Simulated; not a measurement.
# V2Zr2Si2, r2SCAN: a self-consistent calculation at fixed positions

Program: an electronic-structure code (development build), plane waves with its own PAW datasets. The cell is strained, with displaced atoms. It was generated, and needn't be a real material.

## Input

Lengths are in Å, energies in eV and positions fractional. Keys for the starting density, mixing and convergence are left out.

```yaml
crystal:
  lattice:
    - [3.843928, 0.033293, -0.069207]
    - [0.033293, 3.64362, 0.052253]
    - [-0.13508, 0.101988, 7.476447]
  atoms:
    - { symbol: V, position: [0.012419, 0.006444, 0.004696] }
    - { symbol: V, position: [0.473938, 0.480145, 0.012157] }
    - { symbol: Zr, position: [0.482833, 0.999954, 0.632438] }
    - { symbol: Zr, position: [0.005332, 0.511332, 0.37611] }
    - { symbol: Si, position: [0.50631, 0.020771, 0.257521] }
    - { symbol: Si, position: [0.013209, 0.483903, 0.74114] }
kpoints:
  mp_grid: { grid: [5, 5, 3], shift: [0.0, 0.5, 0.0] }
magnetization:
  spin_polarized: false
scf:
  occupations: { method: fermi_dirac }
  lower_state_search: "off"
hamiltonian:
  pseudopotentials: { kind: paw }
  xc: r2scan
basis:
  ecutwfc: 500
```

## Result

- Free energy: -15506.3902 eV per cell, -2584.3984 eV per atom (its zero depends on the PAW datasets)
- Energy extrapolated to zero smearing: -15506.3460 eV per cell
- Valence electrons: 58
- k-points at the start of the run: 38
- Spin: not polarised

Electrons near each atom are the smooth valence density's integral over a sphere (radii in Å: V 1.40, Zr 1.40, Si 1.40). The spheres may overlap, only waves up to 11 Å⁻¹ are summed, and the values aren't ionic charges.

| Atom | Electrons |
|---|---|
| V 1 | 12.19 |
| V 2 | 12.23 |
| Zr 3 | 10.02 |
| Zr 4 | 10.02 |
| Si 5 | 3.64 |
| Si 6 | 3.60 |

Long-wave Fourier components of the smooth valence density, as its integral over the cell times exp(-iG·r), in electrons:

| h k l | d, Å | Re | Im |
|---|---|---|---|
| 0 0 1 | 7.471 | 8.97 | -0.88 |
| 1 0 0 | 3.842 | 0.14 | -3.57 |
| 0 0 2 | 3.735 | 15.0 | -2.06 |
| 0 1 0 | 3.642 | 0.08 | -1.50 |
| 1 0 -1 | 3.468 | -0.65 | 4.76 |
| 1 0 1 | 3.367 | 0.25 | -7.84 |
| 0 1 1 | 3.311 | 0.53 | 5.26 |
| 0 1 -1 | 3.238 | 0.15 | -8.80 |
| 1 0 -2 | 2.728 | 1.35 | -12.7 |
| 1 1 0 | 2.668 | 3.20 | 1.37 |
| 0 1 2 | 2.646 | -0.93 | -10.1 |
| 1 0 2 | 2.631 | 0.08 | 8.56 |
| 1 -1 0 | 2.619 | 3.72 | -0.64 |
| 0 1 -2 | 2.571 | 0.13 | 7.57 |

This state isn't known to be the ground state.
